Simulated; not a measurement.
# Lu2I2O2, a composed functional: a self-consistent calculation at fixed positions

Program: an electronic-structure code (development build), plane waves with its own PAW datasets. The cell matches entry 2216822 of the Crystallography Open Database, at 0.971 times its volume per atom.

## Input

Lengths are in Å, energies in eV and positions fractional. Keys for the starting density, mixing and convergence are left out.

```yaml
crystal:
  lattice:
    - [3.820721, 0.0, 0.0]
    - [0.0, 3.820721, 0.0]
    - [0.0, 0.0, 9.099031]
  atoms:
    - { symbol: Lu, position: [0.75, 0.75, 0.38386] }
    - { symbol: Lu, position: [0.25, 0.25, 0.61614] }
    - { symbol: I, position: [0.25, 0.25, 0.17918] }
    - { symbol: I, position: [0.75, 0.75, 0.82082] }
    - { symbol: O, position: [0.75, 0.25, 0.5] }
    - { symbol: O, position: [0.25, 0.75, 0.5] }
kpoints:
  mp_grid: { grid: [3, 3, 1], shift: [0, 0, 0] }
magnetization:
  spin_polarized: false
scf:
  occupations: { method: fermi_dirac }
hamiltonian:
  pseudopotentials: { kind: paw }
  xc:
    exchange: pbe
    correlation: pbe
    exx: { coeff: 0.133, omega: 0.158 }
basis:
  ecutwfc: 420
```

## Result

The hybrid ran on the mesh above. Its free energy and density were then corrected to a 5×5×2 mesh, by adding the change that a PBE run showed between the two meshes.

- Free energy: -45641.1100 eV per cell, -7606.8517 eV per atom (its zero depends on the PAW datasets)
- Valence electrons: 96
- k-points at the start of the run: 3
- Spin: not polarised

Electrons near each atom are the smooth valence density's integral over a sphere (radii in Å: Lu 1.40, I 1.40, O 0.95). The spheres may overlap, only waves up to 11 Å⁻¹ are summed, and the values aren't ionic charges.

| Atom | Electrons |
|---|---|
| Lu 1 | 23.06 |
| Lu 2 | 23.06 |
| I 3 | 15.17 |
| I 4 | 15.17 |
| O 5 | 5.83 |
| O 6 | 5.83 |

Long-wave Fourier components of the smooth valence density, as its integral over the cell times exp(-iG·r), in electrons:

| h k l | d, Å | Re | Im |
|---|---|---|---|
| 0 0 1 | 9.099 | -33.2 | 0.00 |
| 0 0 2 | 4.550 | -1.25 | 0.00 |
| 0 1 1 | 3.523 | 4.04 | 0.00 |
| 0 1 -1 | 3.523 | -4.04 | 0.00 |
| 1 0 1 | 3.523 | 4.04 | 0.00 |
| 1 0 -1 | 3.523 | -4.04 | 0.00 |
| 0 0 3 | 3.033 | -8.93 | 0.00 |
| 0 1 2 | 2.926 | -49.1 | 0.00 |
| 0 1 -2 | 2.926 | 49.1 | 0.00 |
| 1 0 2 | 2.926 | -49.1 | 0.00 |
| 1 0 -2 | 2.926 | 49.1 | 0.00 |
| 1 1 0 | 2.702 | -42.0 | 0.00 |
| 1 -1 0 | 2.702 | 42.0 | 0.00 |
| 1 1 1 | 2.590 | 7.59 | 0.00 |

This state isn't known to be the ground state.
